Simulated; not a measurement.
# Si2AlRh3, a composed functional: a self-consistent calculation at fixed positions

Program: an electronic-structure code (development build), plane waves with its own PAW datasets. The cell is a known structure type with other elements put in, at an estimated volume. It was generated, and needn't be a real material.

## Input

Lengths are in Å, energies in eV and positions fractional. Keys for the starting density, mixing and convergence are left out.

```yaml
crystal:
  lattice:
    - [5.585767, 0.0, 0.0]
    - [-2.792884, 4.837418, 0.0]
    - [0.0, 0.0, 2.898097]
  atoms:
    - { symbol: Si, position: [0.3333, 0.6667, 0.0] }
    - { symbol: Si, position: [0.6666, 0.3333, 0.0] }
    - { symbol: Al, position: [0.0, 0.0, 0.0] }
    - { symbol: Rh, position: [0.5, 0.0, 0.5] }
    - { symbol: Rh, position: [0.5, 0.5, 0.5] }
    - { symbol: Rh, position: [0.0, 0.5, 0.5] }
kpoints:
  mp_grid: { grid: [4, 4, 6], shift: [0.0, 0.0, 0.5] }
magnetization:
  spin_polarized: false
scf:
  occupations: { method: gaussian, width: 0.2432 }
  lower_state_search: "off"
hamiltonian:
  pseudopotentials: { kind: paw }
  xc: { exchange: rpbe, correlation: vwn5 }
basis:
  ecutwfc: 420
```

## Result

- Free energy: -21239.4508 eV per cell, -3539.9085 eV per atom (its zero depends on the PAW datasets)
- Energy extrapolated to zero smearing: -21239.3800 eV per cell
- Valence electrons: 62
- k-points at the start of the run: 21
- Spin: not polarised

Electrons near each atom are the smooth valence density's integral over a sphere (radii in Å: Si 1.40, Al 1.40, Rh 1.40). The spheres may overlap, only waves up to 11 Å⁻¹ are summed, and the values aren't ionic charges.

| Atom | Electrons |
|---|---|
| Si 1 | 5.54 |
| Si 2 | 5.54 |
| Al 3 | 1.79 |
| Rh 4 | 17.24 |
| Rh 5 | 17.24 |
| Rh 6 | 17.24 |

Long-wave Fourier components of the smooth valence density, as its integral over the cell times exp(-iG·r), in electrons:

| h k l | d, Å | Re | Im |
|---|---|---|---|
| 0 1 0 | 4.837 | -15.0 | 0.00 |
| 1 0 0 | 4.837 | -15.0 | 0.00 |
| 1 -1 0 | 4.837 | -15.0 | 0.00 |
| 0 0 1 | 2.898 | -29.1 | 0.00 |
| 1 1 0 | 2.793 | -8.07 | 0.00 |
| 1 -2 0 | 2.793 | -8.07 | 0.00 |
| 2 -1 0 | 2.793 | -8.07 | 0.00 |
| 0 1 1 | 2.486 | 8.47 | 0.00 |
| 0 1 -1 | 2.486 | 8.47 | 0.00 |
| 1 0 1 | 2.486 | 8.46 | 0.00 |
| 1 0 -1 | 2.486 | 8.46 | 0.00 |
| 1 -1 1 | 2.486 | 8.46 | 0.00 |
| 1 -1 -1 | 2.486 | 8.46 | 0.00 |
| 0 2 0 | 2.419 | 25.7 | 0.00 |

This state isn't known to be the ground state.
